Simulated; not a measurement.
# Br4Os, HSE06: a self-consistent calculation at fixed positions

Program: an electronic-structure code (development build), plane waves with its own PAW datasets. The cell is a known structure type with other elements put in, at an estimated volume. It was generated, and needn't be a real material.

## Input

Lengths are in Å, energies in eV and positions fractional. Keys for the starting density, mixing and convergence are left out.

```yaml
crystal:
  lattice:
    - [4.190472, 4.400286, 0.0]
    - [4.190472, -4.400286, 0.0]
    - [0.0, 0.0, -3.762916]
  atoms:
    - { symbol: Br, position: [0.1894, 0.8106, 0.5], spin: 0.0 }
    - { symbol: Br, position: [0.8106, 0.1894, 0.5], spin: 0.0 }
    - { symbol: Os, position: [0.0, 0.0, 0.0], spin: 2.0 }
    - { symbol: Br, position: [0.2852, 0.2852, 0.0], spin: 0.0 }
    - { symbol: Br, position: [0.7148, 0.7148, 0.0], spin: 0.0 }
kpoints:
  mp_grid: { grid: [2, 2, 3], shift: [0, 0, 0] }
magnetization:
  spin_polarized: true
scf:
  occupations: { method: gaussian, width: 0.0115 }
hamiltonian:
  pseudopotentials: { kind: paw }
  xc: hse06
basis:
  ecutwfc: 420
```

## Result

The hybrid ran on the mesh above. Its free energy and density were then corrected to a 3×3×5 mesh, by adding the change that a PBE run showed between the two meshes.

- Free energy: -22526.9012 eV per cell, -4505.3802 eV per atom (its zero depends on the PAW datasets)
- Valence electrons: 44
- k-points at the start of the run: 6
- Spin: collinear
- Total spin moment of the cell: about 2.0 μB

Electrons near each atom are the smooth valence density's integral over a sphere (radii in Å: Br 1.40, Os 1.40). The spheres may overlap, only waves up to 11 Å⁻¹ are summed, and the values aren't ionic charges. The spin moments are the program's own, from other spheres that don't overlap.

| Atom | Electrons | Spin moment, μB |
|---|---|---|
| Br 1 | 6.16 | 0.01 |
| Br 2 | 6.16 | 0.01 |
| Os 3 | 14.79 | 1.17 |
| Br 4 | 6.14 | 0.15 |
| Br 5 | 6.14 | 0.15 |

Long-wave Fourier components of the smooth valence density, as its integral over the cell times exp(-iG·r), in electrons:

| h k l | d, Å | Re | Im |
|---|---|---|---|
| 0 1 0 | 6.069 | 15.3 | 0.00 |
| 1 0 0 | 6.069 | 15.3 | 0.00 |
| 1 -1 0 | 4.400 | 14.5 | 0.00 |
| 1 1 0 | 4.191 | 12.1 | 0.00 |
| 0 0 1 | 3.763 | 10.7 | 0.00 |
| 0 1 1 | 3.198 | 5.83 | 0.00 |
| 0 1 -1 | 3.198 | 5.83 | 0.00 |
| 1 0 1 | 3.198 | 5.83 | 0.00 |
| 1 0 -1 | 3.198 | 5.83 | 0.00 |
| 0 2 0 | 3.035 | -0.26 | 0.00 |
| 2 0 0 | 3.035 | -0.26 | 0.00 |
| 1 -1 1 | 2.860 | 17.3 | 0.00 |
| 1 -1 -1 | 2.860 | 17.3 | 0.00 |
| 1 1 1 | 2.800 | -1.06 | 0.00 |

This state isn't known to be the ground state.
